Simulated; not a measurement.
# La2Se4Ni2O2, PBE +U: a self-consistent calculation at fixed positions

Program: an electronic-structure code (development build), plane waves with its own PAW datasets. The cell is a known structure type with other elements put in, at an estimated volume. It was generated, and needn't be a real material.

## Input

Lengths are in Å, energies in eV and positions fractional. Keys for the starting density, mixing and convergence are left out.

```yaml
crystal:
  lattice:
    - [0.0, 3.892292, 0.0]
    - [5.865884, -1.946146, 0.0]
    - [0.028278, 0.0, -8.450561]
  atoms:
    - { symbol: La, position: [0.23032, 0.46064, 0.80207] }
    - { symbol: La, position: [0.76968, 0.53936, 0.19793] }
    - { symbol: Se, position: [0.95307, 0.90614, 0.80056] }
    - { symbol: Se, position: [0.04693, 0.09386, 0.19944] }
    - { symbol: Se, position: [0.64068, 0.28136, 0.53517] }
    - { symbol: Se, position: [0.35932, 0.71864, 0.46483] }
    - { symbol: Ni, position: [0.5, 0.0, 0.0] }
    - { symbol: Ni, position: [0.0, 0.0, 0.5] }
    - { symbol: O, position: [0.6629, 0.3258, 0.9418] }
    - { symbol: O, position: [0.3371, 0.6742, 0.0582] }
kpoints:
  mp_grid: { grid: [5, 3, 2], shift: [0.5, 0.5, 0.5] }
magnetization:
  spin_polarized: true
scf:
  occupations: { method: gaussian, width: 0.0147 }
hamiltonian:
  pseudopotentials: { kind: paw }
  xc: pbe
  hubbard:
    projectors: all-electron-ortho-atomic
    sites:
      - { species: Ni, l: d, u_eff: 5.16 }
      - { species: Se, l: p, u_eff: 0.0 }
    v: [{ species: [Ni, Se], l: [d, p], v: 0.99, r_cut: 3.084 }]
basis:
  ecutwfc: 420
```

## Result

- Free energy: -47198.0945 eV per cell, -4719.8095 eV per atom (its zero depends on the PAW datasets)
- Energy extrapolated to zero smearing: -47198.0942 eV per cell
- Valence electrons: 134
- k-points at the start of the run: 15
- Spin: collinear
- Total spin moment of the cell: about 2.3 μB

Electrons near each atom are the smooth valence density's integral over a sphere (radii in Å: La 1.40, Se 1.40, Ni 1.38, O 0.95). The spheres may overlap, only waves up to 11 Å⁻¹ are summed, and the values aren't ionic charges. The spin moments are the program's own, from other spheres that don't overlap.

| Atom | Electrons | Spin moment, μB |
|---|---|---|
| La 1 | 8.22 | 0.01 |
| La 2 | 8.22 | 0.01 |
| Se 3 | 15.02 | -0.04 |
| Se 4 | 15.02 | -0.04 |
| Se 5 | 14.99 | -0.10 |
| Se 6 | 14.99 | -0.10 |
| Ni 7 | 17.55 | 1.39 |
| Ni 8 | 17.40 | 1.09 |
| O 9 | 5.67 | 0.01 |
| O 10 | 5.67 | 0.01 |

Long-wave Fourier components of the smooth valence density, as its integral over the cell times exp(-iG·r), in electrons:

| h k l | d, Å | Re | Im |
|---|---|---|---|
| 0 0 1 | 8.451 | -3.11 | 0.00 |
| 0 1 0 | 5.866 | 30.3 | 0.00 |
| 0 1 1 | 4.826 | 1.32 | 0.00 |
| 0 1 -1 | 4.811 | 4.85 | 0.00 |
| 0 0 2 | 4.225 | 31.0 | 0.00 |
| 1 0 0 | 3.694 | 3.99 | 0.00 |
| 1 -1 0 | 3.694 | 3.99 | 0.00 |
| 0 1 2 | 3.434 | 2.46 | 0.00 |
| 0 1 -2 | 3.423 | 23.1 | 0.00 |
| 1 0 1 | 3.386 | -15.7 | 0.00 |
| 1 -1 -1 | 3.386 | -15.7 | 0.00 |
| 1 0 -1 | 3.384 | -6.98 | 0.00 |
| 1 -1 1 | 3.384 | -7.00 | 0.00 |
| 0 2 0 | 2.933 | 16.7 | 0.00 |

This state isn't known to be the ground state.
